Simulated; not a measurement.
# Hg2YbReO5, a composed functional: a self-consistent calculation at fixed positions

Program: an electronic-structure code (development build), plane waves with its own PAW datasets. The cell is a crystal's, with a point defect. It was generated, and needn't be a real material.

## Input

Lengths are in Å, energies in eV and positions fractional. Keys for the starting density, mixing and convergence are left out.

```yaml
crystal:
  lattice:
    - [-0.029994, 3.933866, 3.910148]
    - [3.897114, -0.020268, 3.900423]
    - [3.912201, 3.939228, -0.035356]
  atoms:
    - { symbol: Hg, position: [0.264152, 0.247882, 0.240094] }
    - { symbol: Hg, position: [0.741452, 0.750293, 0.743661] }
    - { symbol: Yb, position: [0.496421, 0.500328, 0.510825] }
    - { symbol: Re, position: [0.978182, 0.995991, 0.019488] }
    - { symbol: O, position: [0.75598, 0.239961, 0.26929] }
    - { symbol: O, position: [0.241947, 0.759529, 0.248178] }
    - { symbol: O, position: [0.218517, 0.769538, 0.766684] }
    - { symbol: O, position: [0.240878, 0.24731, 0.755427] }
    - { symbol: O, position: [0.757262, 0.74629, 0.257244] }
kpoints:
  mp_grid: { grid: [4, 4, 4], shift: [0.0, 0.0, 0.0] }
magnetization:
  spin_polarized: false
scf:
  occupations: { method: methfessel_paxton, width: 0.0681 }
  lower_state_search: standard
hamiltonian:
  pseudopotentials: { kind: paw }
  xc: { exchange: r2scan, correlation: pbe }
basis:
  ecutwfc: 500
```

## Result

- Free energy: -55174.5986 eV per cell, -6130.5110 eV per atom (its zero depends on the PAW datasets)
- Energy extrapolated to zero smearing: -55174.5978 eV per cell
- Valence electrons: 109
- k-points at the start of the run: 36
- Spin: not polarised

Electrons near each atom are the smooth valence density's integral over a sphere (radii in Å: Hg 1.40, Yb 1.40, Re 1.40, O 0.95). The spheres may overlap, only waves up to 11 Å⁻¹ are summed, and the values aren't ionic charges.

| Atom | Electrons |
|---|---|
| Hg 1 | 18.42 |
| Hg 2 | 18.42 |
| Yb 3 | 22.97 |
| Re 4 | 14.35 |
| O 5 | 5.79 |
| O 6 | 5.73 |
| O 7 | 5.78 |
| O 8 | 5.74 |
| O 9 | 5.84 |

Long-wave Fourier components of the smooth valence density, as its integral over the cell times exp(-iG·r), in electrons:

| h k l | d, Å | Re | Im |
|---|---|---|---|
| 0 0 1 | 4.559 | -8.53 | -5.32 |
| 1 0 0 | 4.551 | -9.15 | -4.20 |
| 0 1 0 | 4.536 | -7.32 | 5.59 |
| 1 1 1 | 4.505 | -6.86 | -3.98 |
| 1 0 1 | 3.947 | 14.2 | -2.72 |
| 1 1 0 | 3.923 | 3.82 | 2.56 |
| 0 1 1 | 3.919 | 4.00 | -3.02 |
| 0 1 -1 | 2.791 | 42.2 | 1.58 |
| 1 0 -1 | 2.789 | 33.5 | -0.14 |
| 1 -1 0 | 2.786 | 42.4 | -0.92 |
| 1 1 2 | 2.776 | 42.1 | 0.70 |
| 2 1 1 | 2.773 | 41.8 | 1.37 |
| 1 2 1 | 2.757 | 33.3 | 1.24 |
| 1 0 2 | 2.381 | -8.66 | 4.94 |

This state isn't known to be the ground state.
